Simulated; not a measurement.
# Ni6Ta2, a composed functional: a self-consistent calculation at fixed positions

Program: an electronic-structure code (development build), plane waves with its own PAW datasets. The cell is disordered. It was generated, and needn't be a real material.

## Input

Lengths are in Å, energies in eV and positions fractional. Keys for the starting density, mixing and convergence are left out.

```yaml
crystal:
  lattice:
    - [5.087553, 0.231644, -1.045994]
    - [0.454549, 3.557458, 0.99536]
    - [-0.802627, -3.078996, 4.715594]
  atoms:
    - { symbol: Ni, position: [0.768736, 0.150849, 0.209065] }
    - { symbol: Ni, position: [0.148584, 0.031845, 0.482225] }
    - { symbol: Ni, position: [0.905695, 0.652698, 0.956121] }
    - { symbol: Ni, position: [0.73685, 0.088212, 0.764392] }
    - { symbol: Ni, position: [0.978849, 0.614513, 0.590297] }
    - { symbol: Ni, position: [0.422727, 0.52227, 0.702641] }
    - { symbol: Ta, position: [0.25852, 0.117033, 0.947657] }
    - { symbol: Ta, position: [0.517133, 0.736191, 0.312439] }
kpoints:
  mp_grid: { grid: [4, 5, 4], shift: [0.5, 0.0, 0.5] }
magnetization:
  spin_polarized: false
scf:
  occupations: { method: fermi_dirac }
  lower_state_search: "off"
hamiltonian:
  pseudopotentials: { kind: paw }
  xc: { exchange: r2scan, correlation: pbe }
basis:
  ecutwfc: 500
```

## Result

- Free energy: -54948.7095 eV per cell, -6868.5887 eV per atom (its zero depends on the PAW datasets)
- Energy extrapolated to zero smearing: -54948.5720 eV per cell
- Valence electrons: 134
- k-points at the start of the run: 40
- Spin: not polarised

Electrons near each atom are the smooth valence density's integral over a sphere (radii in Å: Ni 1.38, Ta 1.40). The spheres may overlap, only waves up to 11 Å⁻¹ are summed, and the values aren't ionic charges.

| Atom | Electrons |
|---|---|
| Ni 1 | 18.37 |
| Ni 2 | 18.41 |
| Ni 3 | 18.37 |
| Ni 4 | 18.49 |
| Ni 5 | 18.62 |
| Ni 6 | 18.28 |
| Ta 7 | 11.50 |
| Ta 8 | 11.48 |

Long-wave Fourier components of the smooth valence density, as its integral over the cell times exp(-iG·r), in electrons:

| h k l | d, Å | Re | Im |
|---|---|---|---|
| 0 0 1 | 5.133 | -7.68 | 21.3 |
| 1 0 0 | 4.910 | 14.8 | 13.9 |
| 1 0 -1 | 4.278 | -7.84 | 14.8 |
| 0 1 0 | 3.535 | 6.53 | 3.74 |
| 0 1 -1 | 3.421 | 5.89 | 11.1 |
| 1 1 -1 | 3.140 | 8.73 | 15.2 |
| 1 0 1 | 3.097 | 1.71 | 18.2 |
| 1 1 0 | 2.877 | 7.84 | 12.5 |
| 1 -1 0 | 2.861 | -1.06 | -3.57 |
| 1 0 -2 | 2.638 | 30.8 | -23.7 |
| 0 1 1 | 2.577 | -7.30 | -18.7 |
| 0 0 2 | 2.566 | -5.03 | -5.96 |
| 1 -1 1 | 2.562 | -1.00 | 5.17 |
| 2 0 -1 | 2.546 | -2.55 | 10.8 |

This state isn't known to be the ground state.
